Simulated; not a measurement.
# S2TlCo2, a composed functional: a self-consistent calculation at fixed positions

Program: an electronic-structure code (development build), plane waves with its own PAW datasets. The cell is strained, with displaced atoms. It was generated, and needn't be a real material.

## Input

Lengths are in Å, energies in eV and positions fractional. Keys for the starting density, mixing and convergence are left out.

```yaml
crystal:
  lattice:
    - [0.035369, 3.751326, -0.043229]
    - [3.667089, 0.035369, -0.094462]
    - [2.014801, 1.968204, -6.362951]
  atoms:
    - { symbol: S, position: [0.361658, 0.358979, 0.308526] }
    - { symbol: S, position: [0.664574, 0.68997, 0.684785] }
    - { symbol: Tl, position: [0.010844, 0.974682, 0.00515] }
    - { symbol: Co, position: [0.765162, 0.243313, 0.50049] }
    - { symbol: Co, position: [0.245487, 0.736231, 0.505613] }
kpoints:
  mp_grid: { grid: [3, 3, 2], shift: [0, 0, 0] }
magnetization:
  spin_polarized: false
scf:
  occupations: { method: fermi_dirac }
hamiltonian:
  pseudopotentials: { kind: paw }
  xc:
    exchange: pbe
    correlation: pbe
    exx: { coeff: 0.11, omega: 0.244 }
basis:
  ecutwfc: 420
```

## Result

The hybrid ran on the mesh above. Its free energy and density were then corrected to a 5×5×3 mesh, by adding the change that a PBE run showed between the two meshes.

- Free energy: -23501.3662 eV per cell, -4700.2732 eV per atom (its zero depends on the PAW datasets)
- Valence electrons: 59
- k-points at the start of the run: 10
- Spin: not polarised

Electrons near each atom are the smooth valence density's integral over a sphere (radii in Å: S 1.32, Tl 1.40, Co 1.39). The spheres may overlap, only waves up to 11 Å⁻¹ are summed, and the values aren't ionic charges.

| Atom | Electrons |
|---|---|
| S 1 | 5.61 |
| S 2 | 5.79 |
| Tl 3 | 11.17 |
| Co 4 | 17.43 |
| Co 5 | 17.32 |

Long-wave Fourier components of the smooth valence density, as the integral over the cell of the density times exp(-iG·r), in electrons:

| h k l | d, Å | Re | Im |
|---|---|---|---|
| 0 0 1 | 6.287 | -24.2 | 0.17 |
| 1 0 1 | 3.616 | 3.29 | -0.54 |
| 1 0 0 | 3.571 | 5.94 | -0.29 |
| 0 1 1 | 3.566 | 4.19 | 1.56 |
| 0 1 0 | 3.469 | 4.02 | 1.70 |
| 0 0 2 | 3.143 | 29.0 | -1.64 |
| 0 1 2 | 2.831 | 11.1 | 0.11 |
| 1 0 2 | 2.827 | 11.7 | -1.08 |
| 1 0 -1 | 2.764 | 8.67 | -0.65 |
| 0 1 -1 | 2.690 | 10.9 | 0.51 |
| 1 1 1 | 2.644 | -13.6 | -0.84 |
| 1 -1 0 | 2.597 | -13.6 | 1.27 |
| 1 1 2 | 2.485 | 27.0 | 0.24 |
| 1 -1 -1 | 2.418 | 26.4 | -2.84 |

This state isn't known to be the ground state. Spin polarisation was switched off, and a magnetic state may lie much lower.
